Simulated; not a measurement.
# O12Ba4Mo2Co2, PBE +U: a self-consistent calculation at fixed positions

Program: an electronic-structure code (development build), plane waves with its own PAW datasets. The cell matches entry 4031513 of the Crystallography Open Database, at 0.970 times its volume per atom.

## Input

Lengths are in Å, energies in eV and positions fractional. Keys for the starting density, mixing and convergence are left out.

```yaml
crystal:
  lattice:
    - [0.0, 4.00243855, 4.00243855]
    - [4.00243855, 0.0, 4.00243855]
    - [8.00487709, 8.00487709, 0.0]
  atoms:
    - { symbol: O, position: [0.7386, 0.2614, 0.1307] }
    - { symbol: O, position: [0.7386, 0.2614, 0.6307] }
    - { symbol: O, position: [0.2614, 0.7386, 0.1307] }
    - { symbol: O, position: [0.2614, 0.7386, 0.6307] }
    - { symbol: O, position: [0.2614, 0.7386, 0.3693] }
    - { symbol: O, position: [0.2614, 0.7386, 0.8693] }
    - { symbol: O, position: [0.7386, 0.2614, 0.3693] }
    - { symbol: O, position: [0.7386, 0.2614, 0.8693] }
    - { symbol: O, position: [0.2614, 0.2614, 0.3693] }
    - { symbol: O, position: [0.2614, 0.2614, 0.8693] }
    - { symbol: O, position: [0.7386, 0.7386, 0.1307] }
    - { symbol: O, position: [0.7386, 0.7386, 0.6307] }
    - { symbol: Ba, position: [0.25, 0.25, 0.125] }
    - { symbol: Ba, position: [0.25, 0.25, 0.625] }
    - { symbol: Ba, position: [0.75, 0.75, 0.375] }
    - { symbol: Ba, position: [0.75, 0.75, 0.875] }
    - { symbol: Mo, position: [0.5, 0.5, 0.25] }
    - { symbol: Mo, position: [0.5, 0.5, 0.75] }
    - { symbol: Co, position: [0.0, 0.0, 0.0] }
    - { symbol: Co, position: [0.0, 0.0, 0.5] }
kpoints:
  mp_grid: { grid: [4, 4, 2], shift: [0.0, 0.0, 0.0] }
magnetization:
  spin_polarized: true
scf:
  occupations: { method: fermi_dirac, width: 0.1483 }
hamiltonian:
  pseudopotentials: { kind: paw }
  xc: pbe
  hubbard:
    projectors: all-electron-ortho-atomic
    sites: [{ species: Co, l: d, u_eff: 2.82 }]
basis:
  ecutwfc: 420
```

## Result

- Free energy: -50784.4557 eV per cell, -2539.2228 eV per atom (its zero depends on the PAW datasets)
- Energy extrapolated to zero smearing: -50784.4519 eV per cell
- Valence electrons: 174
- k-points at the start of the run: 20 (the crystal's symmetry wasn't imposed)
- Spin: collinear
- Total spin moment of the cell: about 0.0 μB

Electrons near each atom are the smooth valence density's integral over a sphere (radii in Å: O 0.95, Ba 1.40, Mo 1.40, Co 1.39). The spheres may overlap, only waves up to 11 Å⁻¹ are summed, and the values aren't ionic charges. The spin moments are the program's own, from other spheres that don't overlap.

| Atom | Electrons | Spin moment, μB |
|---|---|---|
| O 1 | 5.74 | -0.04 |
| O 2 | 5.74 | 0.04 |
| O 3 | 5.74 | -0.04 |
| O 4 | 5.74 | 0.04 |
| O 5 | 5.74 | 0.04 |
| O 6 | 5.74 | -0.04 |
| O 7 | 5.74 | 0.04 |
| O 8 | 5.74 | -0.04 |
| O 9 | 5.75 | 0.04 |
| O 10 | 5.75 | -0.04 |
| O 11 | 5.75 | -0.04 |
| O 12 | 5.75 | 0.04 |
| Ba 13 | 7.41 | 0.00 |
| Ba 14 | 7.41 | 0.00 |
| Ba 15 | 7.41 | 0.00 |
| Ba 16 | 7.41 | 0.00 |
| Mo 17 | 13.89 | 0.00 |
| Mo 18 | 13.89 | 0.00 |
| Co 19 | 16.51 | -2.56 |
| Co 20 | 16.51 | 2.56 |

Long-wave Fourier components of the smooth valence density, as its integral over the cell times exp(-iG·r), in electrons:

| h k l | d, Å | Re | Im |
|---|---|---|---|
| 0 1 0 | 4.622 | 3.84 | 0.00 |
| 1 0 0 | 4.622 | 3.84 | 0.00 |
| 1 1 2 | 4.622 | 3.82 | 0.00 |
| 0 0 2 | 4.622 | 3.82 | 0.00 |
| 1 1 0 | 4.002 | 46.7 | 0.00 |
| 1 0 2 | 4.002 | 46.7 | 0.00 |
| 0 1 2 | 4.002 | 46.7 | 0.00 |
| 0 1 -1 | 3.673 | -0.04 | 0.00 |
| 1 0 -1 | 3.673 | 0.04 | 0.00 |
| 1 2 2 | 2.830 | 33.5 | 0.00 |
| 1 -1 0 | 2.830 | 33.5 | 0.00 |
| 2 1 2 | 2.830 | 33.5 | 0.00 |
| 0 1 -2 | 2.830 | 33.5 | 0.00 |
| 1 0 -2 | 2.830 | 33.5 | 0.00 |

This state isn't known to be the ground state.
